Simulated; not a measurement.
# Ag2Ho2, r2SCAN: a self-consistent calculation at fixed positions

Program: an electronic-structure code (development build), plane waves with its own PAW datasets. The cell is strained, with displaced atoms. It was generated, and needn't be a real material.

## Input

Lengths are in Å, energies in eV and positions fractional. Keys for the starting density, mixing and convergence are left out.

```yaml
crystal:
  lattice:
    - [3.500239, -0.028742, -3.513691]
    - [0.027491, 3.646626, 0.056233]
    - [3.535811, 0.083724, 3.549264]
  atoms:
    - { symbol: Ag, position: [0.001999, 0.042404, 0.981472] }
    - { symbol: Ag, position: [0.53102, 0.037567, 0.48012] }
    - { symbol: Ho, position: [0.042169, 0.464237, 0.50581] }
    - { symbol: Ho, position: [0.497685, 0.507572, 0.931057] }
kpoints:
  mp_grid: { grid: [4, 5, 4], shift: [0.0, 0.0, 0.0] }
magnetization:
  spin_polarized: false
scf:
  occupations: { method: fermi_dirac }
  lower_state_search: standard
hamiltonian:
  pseudopotentials: { kind: paw }
  xc: r2scan
basis:
  ecutwfc: 500
```

## Result

- Free energy: -37864.6883 eV per cell, -9466.1721 eV per atom (its zero depends on the PAW datasets)
- Energy extrapolated to zero smearing: -37864.3146 eV per cell
- Valence electrons: 80
- k-points at the start of the run: 42
- Spin: not polarised

Electrons near each atom are the smooth valence density's integral over a sphere (radii in Å: Ag 1.40, Ho 1.40). The spheres may overlap, only waves up to 11 Å⁻¹ are summed, and the values aren't ionic charges.

| Atom | Electrons |
|---|---|
| Ag 1 | 18.21 |
| Ag 2 | 18.22 |
| Ho 3 | 18.97 |
| Ho 4 | 18.96 |

Long-wave Fourier components of the smooth valence density, as the integral over the cell of the density times exp(-iG·r), in electrons:

| h k l | d, Å | Re | Im |
|---|---|---|---|
| 0 0 1 | 5.008 | -1.59 | 7.86 |
| 1 0 0 | 4.959 | -0.30 | -1.88 |
| 0 1 0 | 3.645 | -2.33 | -9.82 |
| 1 0 -1 | 3.530 | -0.92 | 3.24 |
| 1 0 1 | 3.518 | 0.30 | -1.56 |
| 0 1 1 | 2.994 | 0.70 | -3.02 |
| 1 -1 0 | 2.953 | 1.16 | 9.74 |
| 1 1 0 | 2.921 | 0.65 | 1.82 |
| 0 1 -1 | 2.902 | 0.95 | 9.27 |
| 1 -1 -1 | 2.576 | 44.2 | -9.08 |
| 1 1 1 | 2.550 | 44.3 | -1.35 |
| 1 -1 1 | 2.512 | 41.4 | 5.41 |
| 0 0 2 | 2.504 | 40.4 | 13.3 |
| 1 1 -1 | 2.497 | 41.4 | -15.2 |

This state isn't known to be the ground state. Spin polarisation was switched off, and a magnetic state may lie much lower.
